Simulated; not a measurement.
# SrP, a composed functional: a self-consistent calculation at fixed positions

Program: an electronic-structure code (development build), plane waves with its own PAW datasets. The system is an isolated atom, molecule or cluster in a periodic box.

## Input

Lengths are in Å, energies in eV and positions fractional. Keys for the starting density, mixing and convergence are left out.

```yaml
crystal:
  lattice:
    - [13.411235, 0.0, 0.0]
    - [0.0, 11.26382, 0.0]
    - [0.0, 0.0, 11.396423]
  atoms:
    - { symbol: Sr, position: [0.976161, 0.268496, 0.763302] }
    - { symbol: P, position: [0.711363, 0.121967, 0.875096] }
kpoints:
  mp_grid: { grid: [1, 1, 1], shift: [0.0, 0.0, 0.0] }
magnetization:
  spin_polarized: false
scf:
  occupations: { method: fermi_dirac }
  lower_state_search: "off"
hamiltonian:
  pseudopotentials: { kind: paw }
  xc: { exchange: { rpw86: 0.4, rpbe: 0.6 }, correlation: pbe }
basis:
  ecutwfc: 420
```

## Result

- Free energy: -4321.3183 eV per cell, -2160.6592 eV per atom (its zero depends on the PAW datasets)
- Energy extrapolated to zero smearing: -4321.1193 eV per cell
- Valence electrons: 15
- k-points at the start of the run: 1
- Spin: not polarised

Electrons near each atom are the smooth valence density's integral over a sphere (radii in Å: Sr 1.40, P 1.39). The spheres may overlap, only waves up to 11 Å⁻¹ are summed, and the values aren't ionic charges.

| Atom | Electrons |
|---|---|
| Sr 1 | 7.85 |
| P 2 | 3.80 |

Long-wave Fourier components of the smooth valence density, as its integral over the cell times exp(-iG·r), in electrons:

| h k l | d, Å | Re | Im |
|---|---|---|---|
| 1 0 0 | 13.411 | 7.75 | 6.31 |
| 0 0 1 | 11.396 | 4.25 | 12.4 |
| 0 1 0 | 11.264 | 2.54 | -12.3 |
| 1 0 1 | 8.684 | -4.54 | 10.9 |
| 1 0 -1 | 8.684 | 4.41 | -4.22 |
| 1 1 0 | 8.625 | 2.67 | -4.39 |
| 1 -1 0 | 8.625 | -6.15 | 10.7 |
| 0 1 1 | 8.011 | 12.7 | -1.57 |
| 0 1 -1 | 8.011 | -8.23 | -4.28 |
| 1 1 1 | 6.878 | 6.86 | 3.75 |
| 1 1 -1 | 6.878 | -3.66 | 0.11 |
| 1 -1 1 | 6.878 | -12.0 | -2.38 |
| 1 -1 -1 | 6.878 | 6.54 | 6.90 |
| 2 0 0 | 6.706 | 3.69 | 0.40 |

This state isn't known to be the ground state.
